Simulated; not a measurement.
# SmB6, PBE: a self-consistent calculation at fixed positions

Program: an electronic-structure code (development build), plane waves with its own PAW datasets. The cell matches entry 2104763 of the Crystallography Open Database, at 1.009 times its volume per atom.

## Input

Lengths are in Å, energies in eV and positions fractional. Keys for the starting density, mixing and convergence are left out.

```yaml
crystal:
  lattice:
    - [4.14459891, 0.0, 0.0]
    - [0.0, 4.14459891, 0.0]
    - [0.0, 0.0, 4.14459891]
  atoms:
    - { symbol: Sm, position: [0.5, 0.5, 0.5] }
    - { symbol: B, position: [0.0, 0.0, 0.2967] }
    - { symbol: B, position: [0.0, 0.0, 0.7033] }
    - { symbol: B, position: [0.2967, 0.0, 0.0] }
    - { symbol: B, position: [0.7033, 0.0, 0.0] }
    - { symbol: B, position: [0.0, 0.2967, 0.0] }
    - { symbol: B, position: [0.0, 0.7033, 0.0] }
kpoints:
  mp_grid: { grid: [4, 4, 4], shift: [0.5, 0.5, 0.5] }
magnetization:
  spin_polarized: true
scf:
  occupations: { method: gaussian, width: 0.0388 }
hamiltonian:
  pseudopotentials: { kind: paw }
  xc: pbe
basis:
  ecutwfc: 420
```

## Result

- Free energy: -9183.4356 eV per cell, -1311.9194 eV per atom (its zero depends on the PAW datasets)
- Energy extrapolated to zero smearing: -9183.4332 eV per cell
- Valence electrons: 34
- k-points at the start of the run: 32 (the crystal's symmetry wasn't imposed)
- Spin: collinear
- Total spin moment of the cell: about 5.9 μB

Electrons near each atom are the smooth valence density's integral over a sphere (radii in Å: Sm 1.40, B 1.15). The spheres may overlap, only waves up to 11 Å⁻¹ are summed, and the values aren't ionic charges. The spin moments are the program's own, from other spheres that don't overlap.

| Atom | Electrons | Spin moment, μB |
|---|---|---|
| Sm 1 | 13.70 | 5.63 |
| B 2 | 3.61 | 0.00 |
| B 3 | 3.61 | 0.00 |
| B 4 | 3.61 | 0.00 |
| B 5 | 3.61 | 0.00 |
| B 6 | 3.61 | 0.00 |
| B 7 | 3.61 | 0.00 |

Long-wave Fourier components of the smooth valence density, as its integral over the cell times exp(-iG·r), in electrons:

| h k l | d, Å | Re | Im |
|---|---|---|---|
| 0 0 1 | 4.145 | -4.20 | 0.00 |
| 0 1 0 | 4.145 | -4.20 | 0.00 |
| 1 0 0 | 4.145 | -4.20 | 0.00 |
| 0 1 1 | 2.931 | 9.69 | 0.00 |
| 0 1 -1 | 2.931 | 9.69 | 0.00 |
| 1 0 1 | 2.931 | 9.69 | 0.00 |
| 1 0 -1 | 2.931 | 9.69 | 0.00 |
| 1 1 0 | 2.931 | 9.69 | 0.00 |
| 1 -1 0 | 2.931 | 9.69 | 0.00 |
| 1 1 1 | 2.393 | -8.51 | 0.00 |
| 1 1 -1 | 2.393 | -8.51 | 0.00 |
| 1 -1 1 | 2.393 | -8.51 | 0.00 |
| 1 -1 -1 | 2.393 | -8.51 | 0.00 |
| 0 0 2 | 2.072 | 6.97 | 0.00 |

This state isn't known to be the ground state. An open f shell has many self-consistent states, and a run often ends in a higher one.
